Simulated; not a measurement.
# O4Zr2, a composed functional: a self-consistent calculation at fixed positions

Program: an electronic-structure code (development build), plane waves with its own PAW datasets. The cell is strained, with displaced atoms. It was generated, and needn't be a real material.

## Input

Lengths are in Å, energies in eV and positions fractional. Keys for the starting density, mixing and convergence are left out.

```yaml
crystal:
  lattice:
    - [3.58687193, -0.00542042, -0.05756887]
    - [-0.00542042, 3.56479176, -0.02627511]
    - [-0.08305743, -0.03790839, 5.17135571]
  atoms:
    - { symbol: O, position: [0.9928339, 0.50324757, 0.04379624] }
    - { symbol: O, position: [0.9973825, 0.50196737, 0.54139168] }
    - { symbol: O, position: [0.49786294, 0.98868227, 0.44354592] }
    - { symbol: O, position: [0.49259101, 0.99593789, 0.95164931] }
    - { symbol: Zr, position: [0.99081467, 0.00443318, 0.99804638] }
    - { symbol: Zr, position: [0.48476241, 0.48213634, 0.50133859] }
kpoints:
  mp_grid: { grid: [5, 5, 4], shift: [0.0, 0.5, 0.5] }
magnetization:
  spin_polarized: false
scf:
  occupations: { method: fermi_dirac }
  lower_state_search: "off"
hamiltonian:
  pseudopotentials: { kind: paw }
  xc:
    exchange: { pbe: { weight: 1.0, kappa: 0.975, mu: 0.2741 } }
    correlation: pbe
basis:
  ecutwfc: 420
```

## Result

- Free energy: -10731.0133 eV per cell, -1788.5022 eV per atom (its zero depends on the PAW datasets)
- Energy extrapolated to zero smearing: -10731.0133 eV per cell
- Valence electrons: 48
- k-points at the start of the run: 50
- Spin: not polarised

Electrons near each atom are the smooth valence density's integral over a sphere (radii in Å: O 0.95, Zr 1.40). The spheres may overlap, only waves up to 11 Å⁻¹ are summed, and the values aren't ionic charges.

| Atom | Electrons |
|---|---|
| O 1 | 6.06 |
| O 2 | 6.05 |
| O 3 | 6.05 |
| O 4 | 6.04 |
| Zr 5 | 12.06 |
| Zr 6 | 12.04 |

Long-wave Fourier components of the smooth valence density, as its integral over the cell times exp(-iG·r), in electrons:

| h k l | d, Å | Re | Im |
|---|---|---|---|
| 0 0 1 | 5.169 | 0.07 | -0.16 |
| 1 0 0 | 3.586 | 0.02 | -0.27 |
| 0 1 0 | 3.564 | 0.02 | -0.33 |
| 1 0 -1 | 2.991 | 11.6 | 0.72 |
| 0 1 -1 | 2.955 | 11.7 | 0.47 |
| 0 1 1 | 2.914 | 11.7 | 0.21 |
| 1 0 1 | 2.903 | 11.4 | 1.04 |
| 0 0 2 | 2.584 | 24.0 | 0.88 |
| 1 -1 0 | 2.532 | -6.70 | 0.10 |
| 1 1 0 | 2.524 | -6.77 | 0.38 |
| 1 1 -1 | 2.298 | 0.10 | -1.09 |
| 1 -1 -1 | 2.285 | -0.11 | -0.28 |
| 1 -1 1 | 2.263 | -0.01 | 0.33 |
| 1 1 1 | 2.239 | -0.02 | -0.44 |

This state isn't known to be the ground state.
